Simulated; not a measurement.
# BaSnS4Ag2, PBE: a self-consistent calculation at fixed positions

Program: an electronic-structure code (development build), plane waves with its own PAW datasets. The cell is a crystal's, with a point defect. It was generated, and needn't be a real material. It carries a charge of -1 e.

## Input

Lengths are in Å, energies in eV and positions fractional. Keys for the starting density, mixing and convergence are left out.

```yaml
crystal:
  lattice:
    - [-3.48235, 3.981828, 3.306525]
    - [3.360202, -4.11585, 3.338231]
    - [3.580801, 4.202293, -3.465244]
  atoms:
    - { symbol: Ba, position: [0.072445, 0.023997, 0.989504] }
    - { symbol: Sn, position: [0.511727, 0.039178, 0.501116] }
    - { symbol: S, position: [0.145666, 0.440864, 0.676597] }
    - { symbol: Ag, position: [0.744129, 0.518314, 0.275275] }
    - { symbol: S, position: [0.527845, 0.383961, 0.542527] }
    - { symbol: S, position: [0.817288, 0.000727, 0.444058] }
    - { symbol: S, position: [0.491826, 0.014101, 0.859138] }
    - { symbol: Ag, position: [0.115667, 0.612254, 0.163037] }
kpoints:
  mp_grid: { grid: [4, 4, 4], shift: [0.5, 0.0, 0.0] }
magnetization:
  spin_polarized: false
scf:
  occupations: { method: fermi_dirac }
  lower_state_search: "off"
hamiltonian:
  pseudopotentials: { kind: paw }
  xc: pbe
total_charge: -1
basis:
  ecutwfc: 420
```

## Result

- Free energy: -30752.5031 eV per cell, -3844.0629 eV per atom (its zero depends on the PAW datasets)
- Energy extrapolated to zero smearing: -30752.4599 eV per cell
- Valence electrons: 87
- k-points at the start of the run: 32
- Spin: not polarised

Electrons near each atom are the smooth valence density's integral over a sphere (radii in Å: Ba 1.40, Sn 1.40, S 1.32, Ag 1.40). The spheres may overlap, only waves up to 11 Å⁻¹ are summed, and the values aren't ionic charges.

| Atom | Electrons |
|---|---|
| Ba 1 | 7.41 |
| Sn 2 | 13.27 |
| S 3 | 5.33 |
| Ag 4 | 18.20 |
| S 5 | 5.78 |
| S 6 | 5.78 |
| S 7 | 5.39 |
| Ag 8 | 18.35 |

Long-wave Fourier components of the smooth valence density, as the integral over the cell of the density times exp(-iG·r), in electrons:

| h k l | d, Å | Re | Im |
|---|---|---|---|
| 0 0 1 | 5.352 | -6.73 | -22.5 |
| 0 1 -1 | 5.255 | -18.2 | -14.0 |
| 1 -1 0 | 5.230 | -20.0 | -15.5 |
| 1 0 0 | 5.058 | 1.73 | 4.43 |
| 1 0 -1 | 4.884 | 9.97 | -2.53 |
| 0 1 0 | 4.712 | -10.2 | 3.80 |
| 1 -1 1 | 4.089 | -14.1 | 7.39 |
| 1 -1 -1 | 3.468 | 14.7 | -6.15 |
| 1 1 -1 | 3.319 | 9.12 | 0.92 |
| 0 1 -2 | 3.207 | 24.9 | -22.4 |
| 1 -2 1 | 3.106 | 36.6 | -6.92 |
| 1 0 1 | 3.070 | 23.8 | -19.8 |
| 2 -1 0 | 3.068 | 15.0 | 16.7 |
| 1 0 -2 | 2.954 | 2.87 | 4.31 |

This state isn't known to be the ground state.
